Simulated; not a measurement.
# Mn2Ga2O6, LDA +U: a self-consistent calculation at fixed positions

Program: an electronic-structure code (development build), plane waves with its own PAW datasets. The cell is a slab in vacuum. It was generated, and needn't be a real material.

## Input

Lengths are in Å, energies in eV and positions fractional. Keys for the starting density, mixing and convergence are left out.

```yaml
crystal:
  lattice:
    - [5.280158, 0.0, 0.0]
    - [2.306975, 4.385417, 0.0]
    - [0.0, 0.0, 15.595017]
  atoms:
    - { symbol: Mn, position: [0.853756, 0.417749, 0.173011] }
    - { symbol: Mn, position: [0.665896, 0.005062, 0.235662] }
    - { symbol: Ga, position: [0.355502, 0.63128, 0.121049] }
    - { symbol: Ga, position: [0.548464, 0.068772, 0.044296] }
    - { symbol: O, position: [0.484806, 0.758573, 0.218041] }
    - { symbol: O, position: [0.564808, 0.239224, 0.116106] }
    - { symbol: O, position: [0.67281, 0.637011, 0.057859] }
    - { symbol: O, position: [0.039034, 0.688968, 0.193284] }
    - { symbol: O, position: [0.208059, 0.528314, 0.016353] }
    - { symbol: O, position: [0.17113, 0.107091, 0.086767] }
  symmetry: { detect: false, time_reversal: true }
kpoints:
  mp_grid: { grid: [4, 4, 1], shift: [0.0, 0.5, 0.0] }
magnetization:
  spin_polarized: true
scf:
  occupations: { method: fermi_dirac }
  lower_state_search: "off"
hamiltonian:
  pseudopotentials: { kind: paw }
  xc: lda
  hubbard: { projectors: atomic, sites: [{ species: Mn, l: d, u_eff: 3.44 }] }
basis:
  ecutwfc: 420
```

## Result

- Free energy: -18412.7575 eV per cell, -1841.2758 eV per atom (its zero depends on the PAW datasets)
- Energy extrapolated to zero smearing: -18412.7207 eV per cell
- Valence electrons: 92
- k-points at the start of the run: 8
- Spin: collinear
- Total spin moment of the cell: about 2.0 μB

Electrons near each atom are the smooth valence density's integral over a sphere (radii in Å: Mn 1.40, Ga 1.40, O 0.95). The spheres may overlap, only waves up to 11 Å⁻¹ are summed, and the values aren't ionic charges. The spin moments are the program's own, from other spheres that don't overlap.

| Atom | Electrons | Spin moment, μB |
|---|---|---|
| Mn 1 | 14.45 | -3.56 |
| Mn 2 | 14.41 | 3.69 |
| Ga 3 | 13.74 | 0.01 |
| Ga 4 | 14.21 | 0.00 |
| O 5 | 5.69 | 0.09 |
| O 6 | 6.21 | 0.04 |
| O 7 | 5.60 | 0.11 |
| O 8 | 5.64 | 0.08 |
| O 9 | 5.38 | 0.67 |
| O 10 | 5.50 | 0.41 |

Long-wave Fourier components of the smooth valence density, as its integral over the cell times exp(-iG·r), in electrons:

| h k l | d, Å | Re | Im |
|---|---|---|---|
| 0 0 1 | 15.595 | 54.0 | -61.1 |
| 0 0 2 | 7.798 | -7.16 | -54.4 |
| 0 0 3 | 5.198 | -19.8 | -12.0 |
| 1 0 0 | 4.673 | -19.1 | 10.4 |
| 1 0 1 | 4.476 | -0.47 | 8.72 |
| 1 0 -1 | 4.476 | -25.7 | -11.1 |
| 0 1 0 | 4.385 | -2.11 | 3.80 |
| 1 1 0 | 4.370 | -6.72 | 6.43 |
| 0 1 1 | 4.222 | -0.43 | -0.22 |
| 0 1 -1 | 4.222 | -9.77 | -1.24 |
| 1 1 1 | 4.208 | -1.49 | 5.88 |
| 1 1 -1 | 4.208 | -4.68 | 0.73 |
| 1 0 2 | 4.008 | -3.33 | -5.74 |
| 1 0 -2 | 4.008 | -7.89 | -24.3 |

This state isn't known to be the ground state.
